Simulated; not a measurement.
# Hg4Ba4S8, r2SCAN: a self-consistent calculation at fixed positions

Program: an electronic-structure code (development build), plane waves with its own PAW datasets. The cell is a slab in vacuum. It was generated, and needn't be a real material.

## Input

Lengths are in Å, energies in eV and positions fractional. Keys for the starting density, mixing and convergence are left out.

```yaml
crystal:
  lattice:
    - [14.877692, 0.0, 0.0]
    - [0.001156, -4.371292, 0.0]
    - [0.0, 0.0, 23.37319537]
  atoms:
    - { symbol: Hg, position: [0.35396, 0.990848, 0.47873297] }
    - { symbol: Hg, position: [0.64442, 0.98369, 0.6362799] }
    - { symbol: Hg, position: [0.159487, 0.995762, 0.36366444] }
    - { symbol: Hg, position: [0.868473, 0.958581, 0.52892799] }
    - { symbol: Ba, position: [0.384418, 0.540099, 0.63633556] }
    - { symbol: Ba, position: [0.606941, 0.549672, 0.47549741] }
    - { symbol: Ba, position: [0.083841, 0.520056, 0.53074431] }
    - { symbol: Ba, position: [0.894005, 0.49893, 0.36885546] }
    - { symbol: S, position: [0.51401, 0.016144, 0.37683] }
    - { symbol: S, position: [0.480746, 0.966044, 0.54947013] }
    - { symbol: S, position: [0.216412, 0.95592, 0.59804024] }
    - { symbol: S, position: [0.759067, 0.972299, 0.44369154] }
    - { symbol: S, position: [0.270229, 0.494734, 0.43569189] }
    - { symbol: S, position: [0.713748, 0.459931, 0.59560356] }
    - { symbol: S, position: [0.023563, 0.009635, 0.43422445] }
    - { symbol: S, position: [0.952836, 0.975604, 0.6042039] }
kpoints:
  mp_grid: { grid: [2, 4, 1], shift: [0.0, 0.5, 0.0] }
magnetization:
  spin_polarized: false
scf:
  occupations: { method: fermi_dirac }
  lower_state_search: "off"
hamiltonian:
  pseudopotentials: { kind: paw }
  xc: r2scan
efield:
  axis: 3
  dipole_correction: true
  amplitude: 0.049
basis:
  ecutwfc: 500
```

## Result

- Free energy: -86426.6340 eV per cell, -5401.6646 eV per atom (its zero depends on the PAW datasets)
- Energy extrapolated to zero smearing: -86426.4235 eV per cell
- Valence electrons: 168
- k-points at the start of the run: 4
- Spin: not polarised

Electrons near each atom are the smooth valence density's integral over a sphere (radii in Å: Hg 1.40, Ba 1.40, S 1.32). The spheres may overlap, only waves up to 11 Å⁻¹ are summed, and the values aren't ionic charges.

| Atom | Electrons |
|---|---|
| Hg 1 | 18.44 |
| Hg 2 | 18.47 |
| Hg 3 | 18.45 |
| Hg 4 | 18.73 |
| Ba 5 | 7.29 |
| Ba 6 | 7.32 |
| Ba 7 | 7.30 |
| Ba 8 | 7.28 |
| S 9 | 4.95 |
| S 10 | 5.27 |
| S 11 | 5.14 |
| S 12 | 5.25 |
| S 13 | 5.07 |
| S 14 | 5.13 |
| S 15 | 5.24 |
| S 16 | 5.38 |

Long-wave Fourier components of the smooth valence density, as its integral over the cell times exp(-iG·r), in electrons:

| h k l | d, Å | Re | Im |
|---|---|---|---|
| 0 0 1 | 23.373 | -138 | 2.80 |
| 1 0 0 | 14.878 | 0.18 | -1.04 |
| 1 0 1 | 12.551 | -20.2 | -16.1 |
| 1 0 -1 | 12.551 | 18.4 | 17.3 |
| 0 0 2 | 11.687 | 69.1 | -4.23 |
| 1 0 2 | 9.190 | 28.9 | 18.4 |
| 1 0 -2 | 9.190 | -24.7 | -18.1 |
| 0 0 3 | 7.791 | -3.52 | 3.60 |
| 2 0 0 | 7.439 | -10.0 | 1.13 |
| 2 0 1 | 7.088 | 6.92 | -8.85 |
| 2 0 -1 | 7.088 | 7.89 | -7.63 |
| 1 0 3 | 6.902 | -21.5 | -2.21 |
| 1 0 -3 | 6.902 | 17.6 | 1.76 |
| 2 0 2 | 6.275 | -0.63 | 23.9 |

This state isn't known to be the ground state.
